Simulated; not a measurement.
# GdInP2, r2SCAN: a self-consistent calculation at fixed positions

Program: an electronic-structure code (development build), plane waves with its own PAW datasets. The cell is a known structure type with other elements put in, then strained and with its atoms displaced. It was generated, and needn't be a real material.

## Input

Lengths are in Å, energies in eV and positions fractional. Keys for the starting density, mixing and convergence are left out.

```yaml
crystal:
  lattice:
    - [0.072389, 3.718508, 3.481877]
    - [3.458013, 0.207279, 3.346986]
    - [3.667723, 3.793328, -0.002431]
  atoms:
    - { symbol: Gd, position: [0.508609, 0.545776, 0.48739] }
    - { symbol: In, position: [0.034579, 0.981388, 0.978091] }
    - { symbol: P, position: [0.285663, 0.216966, 0.272372] }
    - { symbol: P, position: [0.769465, 0.734411, 0.683593] }
kpoints:
  mp_grid: { grid: [5, 5, 4], shift: [0.0, 0.5, 0.5] }
magnetization:
  spin_polarized: false
scf:
  occupations: { method: fermi_dirac }
  lower_state_search: standard
hamiltonian:
  pseudopotentials: { kind: paw }
  xc: r2scan
basis:
  ecutwfc: 500
```

## Result

- Free energy: -16469.8262 eV per cell, -4117.4565 eV per atom (its zero depends on the PAW datasets)
- Energy extrapolated to zero smearing: -16469.7597 eV per cell
- Valence electrons: 41
- k-points at the start of the run: 50
- Spin: not polarised

Electrons near each atom are the smooth valence density's integral over a sphere (radii in Å: Gd 1.40, In 1.40, P 1.39). The spheres may overlap, only waves up to 11 Å⁻¹ are summed, and the values aren't ionic charges.

| Atom | Electrons |
|---|---|
| Gd 1 | 15.90 |
| In 2 | 11.33 |
| P 3 | 4.39 |
| P 4 | 4.37 |

Long-wave Fourier components of the smooth valence density, as its integral over the cell times exp(-iG·r), in electrons:

| h k l | d, Å | Re | Im |
|---|---|---|---|
| 0 0 1 | 4.177 | -5.41 | 0.04 |
| 1 1 1 | 4.168 | -1.58 | 4.02 |
| 1 0 0 | 4.072 | -4.15 | -1.26 |
| 0 1 0 | 3.863 | -2.72 | 4.75 |
| 1 0 1 | 3.642 | 16.0 | -0.20 |
| 0 1 1 | 3.516 | 15.3 | -1.74 |
| 1 1 0 | 3.412 | 14.6 | -4.68 |
| 1 1 2 | 2.637 | 17.8 | -0.01 |
| 2 1 1 | 2.541 | 16.9 | -4.06 |
| 1 0 -1 | 2.501 | 16.7 | -4.02 |
| 0 1 -1 | 2.442 | 16.0 | -3.19 |
| 1 -1 0 | 2.434 | 15.8 | -0.63 |
| 1 2 1 | 2.399 | 14.6 | -2.96 |
| 2 1 2 | 2.242 | -2.72 | 1.47 |

This state isn't known to be the ground state.
